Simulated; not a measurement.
# O6Sr2YRu, a composed functional: a self-consistent calculation at fixed positions

Program: an electronic-structure code (development build), plane waves with its own PAW datasets. The cell is a known structure type with other elements put in, at an estimated volume. It was generated, and needn't be a real material.

## Input

Lengths are in Å, energies in eV and positions fractional. Keys for the starting density, mixing and convergence are left out.

```yaml
crystal:
  lattice:
    - [0.0, 4.067319, 4.067319]
    - [4.067319, 0.0, 4.067319]
    - [4.067319, 4.067319, 0.0]
  atoms:
    - { symbol: O, position: [0.7343, 0.2657, 0.2657] }
    - { symbol: O, position: [0.2657, 0.7343, 0.2657] }
    - { symbol: O, position: [0.2657, 0.7343, 0.7343] }
    - { symbol: O, position: [0.7343, 0.2657, 0.7343] }
    - { symbol: O, position: [0.2657, 0.2657, 0.7343] }
    - { symbol: O, position: [0.7343, 0.7343, 0.2657] }
    - { symbol: Sr, position: [0.25, 0.25, 0.25] }
    - { symbol: Sr, position: [0.75, 0.75, 0.75] }
    - { symbol: "Y", position: [0.0, 0.0, 0.0] }
    - { symbol: Ru, position: [0.5, 0.5, 0.5] }
kpoints:
  mp_grid: { grid: [4, 4, 4], shift: [0.0, 0.0, 0.0] }
magnetization:
  spin_polarized: false
scf:
  occupations: { method: gaussian, width: 0.1443 }
  lower_state_search: "off"
hamiltonian:
  pseudopotentials: { kind: paw }
  xc: { exchange: { slater: 0.56, rpw86: 0.44 }, correlation: pbe }
basis:
  ecutwfc: 420
```

## Result

- Free energy: -19909.3792 eV per cell, -1990.9379 eV per atom (its zero depends on the PAW datasets)
- Energy extrapolated to zero smearing: -19909.3426 eV per cell
- Valence electrons: 83
- k-points at the start of the run: 8
- Spin: not polarised

Electrons near each atom are the smooth valence density's integral over a sphere (radii in Å: O 0.95, Sr 1.40, Y 1.40, Ru 1.40). The spheres may overlap, only waves up to 11 Å⁻¹ are summed, and the values aren't ionic charges.

| Atom | Electrons |
|---|---|
| O 1 | 5.69 |
| O 2 | 5.69 |
| O 3 | 5.69 |
| O 4 | 5.69 |
| O 5 | 5.69 |
| O 6 | 5.69 |
| Sr 7 | 7.99 |
| Sr 8 | 7.99 |
| Y 9 | 9.46 |
| Ru 10 | 16.39 |

Long-wave Fourier components of the smooth valence density, as the integral over the cell of the density times exp(-iG·r), in electrons:

| h k l | d, Å | Re | Im |
|---|---|---|---|
| 0 0 1 | 4.697 | -7.91 | 0.00 |
| 0 1 0 | 4.697 | -7.91 | 0.00 |
| 1 0 0 | 4.697 | -7.91 | 0.00 |
| 1 1 1 | 4.697 | -7.91 | 0.00 |
| 0 1 1 | 4.067 | 16.9 | 0.00 |
| 1 0 1 | 4.067 | 16.9 | 0.00 |
| 1 1 0 | 4.067 | 16.9 | 0.00 |
| 0 1 -1 | 2.876 | 14.4 | 0.00 |
| 1 0 -1 | 2.876 | 14.4 | 0.00 |
| 1 1 2 | 2.876 | 14.4 | 0.00 |
| 1 -1 0 | 2.876 | 14.4 | 0.00 |
| 1 2 1 | 2.876 | 14.4 | 0.00 |
| 2 1 1 | 2.876 | 14.4 | 0.00 |
| 0 1 2 | 2.453 | -2.83 | 0.00 |

This state isn't known to be the ground state.
